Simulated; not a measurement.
# S8Lu4Cd2, PBE: a self-consistent calculation at fixed positions

Program: an electronic-structure code (development build), plane waves with its own PAW datasets. The cell is a slab in vacuum. It was generated, and needn't be a real material.

## Input

Lengths are in Å, energies in eV and positions fractional. Keys for the starting density, mixing and convergence are left out.

```yaml
crystal:
  lattice:
    - [7.771849, 0.0, 0.0]
    - [3.808799, -6.824431, 0.0]
    - [0.0, 0.0, 17.657844]
  atoms:
    - { symbol: S, position: [0.547627, 0.617298, 0.248515] }
    - { symbol: S, position: [0.928598, 0.405666, 0.063203] }
    - { symbol: S, position: [0.413999, 0.428151, 0.049448] }
    - { symbol: S, position: [0.437114, 0.900663, 0.045546] }
    - { symbol: S, position: [0.600114, 0.106005, 0.253312] }
    - { symbol: S, position: [0.900687, 0.926144, 0.057177] }
    - { symbol: S, position: [0.093694, 0.613655, 0.242951] }
    - { symbol: S, position: [0.105175, 0.094099, 0.24495] }
    - { symbol: Lu, position: [0.872052, 0.946727, 0.331471] }
    - { symbol: Lu, position: [0.878299, 0.472853, 0.333002] }
    - { symbol: Lu, position: [0.722591, 0.764302, 0.151794] }
    - { symbol: Lu, position: [0.418745, 0.954735, 0.346475] }
    - { symbol: Cd, position: [0.075396, 0.092494, 0.098829] }
    - { symbol: Cd, position: [0.428073, 0.423021, 0.21122] }
kpoints:
  mp_grid: { grid: [3, 3, 1], shift: [0.5, 0.5, 0.0] }
magnetization:
  spin_polarized: false
scf:
  occupations: { method: fermi_dirac }
  lower_state_search: "off"
hamiltonian:
  pseudopotentials: { kind: paw }
  xc: pbe
basis:
  ecutwfc: 420
```

## Result

- Free energy: -82657.8347 eV per cell, -5904.1310 eV per atom (its zero depends on the PAW datasets)
- Energy extrapolated to zero smearing: -82657.6379 eV per cell
- Valence electrons: 188
- k-points at the start of the run: 5
- Spin: not polarised

Electrons near each atom are the smooth valence density's integral over a sphere (radii in Å: S 1.32, Lu 1.40, Cd 1.40). The spheres may overlap, only waves up to 11 Å⁻¹ are summed, and the values aren't ionic charges.

| Atom | Electrons |
|---|---|
| S 1 | 5.49 |
| S 2 | 5.19 |
| S 3 | 4.79 |
| S 4 | 5.05 |
| S 5 | 5.59 |
| S 6 | 5.09 |
| S 7 | 5.34 |
| S 8 | 5.23 |
| Lu 9 | 22.87 |
| Lu 10 | 22.63 |
| Lu 11 | 22.69 |
| Lu 12 | 22.64 |
| Cd 13 | 18.94 |
| Cd 14 | 19.06 |

Long-wave Fourier components of the smooth valence density, as its integral over the cell times exp(-iG·r), in electrons:

| h k l | d, Å | Re | Im |
|---|---|---|---|
| 0 0 1 | 17.658 | 19.6 | -145 |
| 0 0 2 | 8.829 | -55.5 | -0.98 |
| 0 1 0 | 6.824 | 22.5 | 15.2 |
| 1 0 0 | 6.786 | 7.34 | 26.2 |
| 1 1 0 | 6.721 | -21.3 | -16.2 |
| 0 1 1 | 6.366 | 11.1 | -14.3 |
| 0 1 -1 | 6.366 | -15.6 | 10.3 |
| 1 0 1 | 6.335 | 25.4 | -7.06 |
| 1 0 -1 | 6.335 | -21.1 | -3.11 |
| 1 1 1 | 6.281 | 0.80 | 15.3 |
| 1 1 -1 | 6.281 | 14.9 | -19.7 |
| 0 0 3 | 5.886 | 36.7 | -10.9 |
| 0 1 2 | 5.399 | 8.93 | 3.39 |
| 0 1 -2 | 5.399 | 11.0 | -18.2 |

This state isn't known to be the ground state.
